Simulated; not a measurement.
# Au2CeIn, PBE: a self-consistent calculation at fixed positions

Program: an electronic-structure code (development build), plane waves with its own PAW datasets. The cell is a known structure type with other elements put in, then strained and with its atoms displaced. It was generated, and needn't be a real material.

## Input

Lengths are in Å, energies in eV and positions fractional. Keys for the starting density, mixing and convergence are left out.

```yaml
crystal:
  lattice:
    - [0.013986, 3.554293, 3.505395]
    - [3.55946, 0.026611, 3.49277]
    - [3.589048, 3.571255, -0.002977]
  atoms:
    - { symbol: Au, position: [0.260191, 0.251132, 0.243626] }
    - { symbol: Au, position: [0.752662, 0.735355, 0.755469] }
    - { symbol: Ce, position: [0.47977, 0.508423, 0.50275] }
    - { symbol: In, position: [0.979062, 0.013099, 0.020707] }
kpoints:
  mp_grid: { grid: [5, 5, 5], shift: [0.5, 0.5, 0.0] }
magnetization:
  spin_polarized: false
scf:
  occupations: { method: fermi_dirac }
  lower_state_search: "off"
hamiltonian:
  pseudopotentials: { kind: paw }
  xc: pbe
basis:
  ecutwfc: 420
```

## Result

- Free energy: -38474.6784 eV per cell, -9618.6696 eV per atom (its zero depends on the PAW datasets)
- Energy extrapolated to zero smearing: -38474.5709 eV per cell
- Valence electrons: 63
- k-points at the start of the run: 63
- Spin: not polarised

Electrons near each atom are the smooth valence density's integral over a sphere (radii in Å: Au 1.40, Ce 1.40, In 1.40). The spheres may overlap, only waves up to 11 Å⁻¹ are summed, and the values aren't ionic charges.

| Atom | Electrons |
|---|---|
| Au 1 | 17.89 |
| Au 2 | 17.89 |
| Ce 3 | 9.36 |
| In 4 | 11.45 |

Long-wave Fourier components of the smooth valence density, as its integral over the cell times exp(-iG·r), in electrons:

| h k l | d, Å | Re | Im |
|---|---|---|---|
| 0 0 1 | 4.105 | 3.54 | -1.10 |
| 1 1 1 | 4.100 | 3.57 | -1.16 |
| 1 0 0 | 4.079 | 1.84 | 0.38 |
| 0 1 0 | 4.060 | 1.11 | -0.46 |
| 0 1 1 | 3.567 | -12.4 | -3.46 |
| 1 0 1 | 3.549 | -12.3 | 1.68 |
| 1 1 0 | 3.501 | -12.2 | 0.80 |
| 1 1 2 | 2.531 | 29.1 | -1.05 |
| 1 0 -1 | 2.504 | 28.5 | 1.22 |
| 1 -1 0 | 2.501 | 28.5 | 0.27 |
| 2 1 1 | 2.496 | 28.6 | 0.19 |
| 1 2 1 | 2.493 | 28.5 | -0.09 |
| 0 1 -1 | 2.489 | 28.5 | 0.95 |
| 0 1 2 | 2.156 | 2.53 | -1.60 |

This state isn't known to be the ground state.
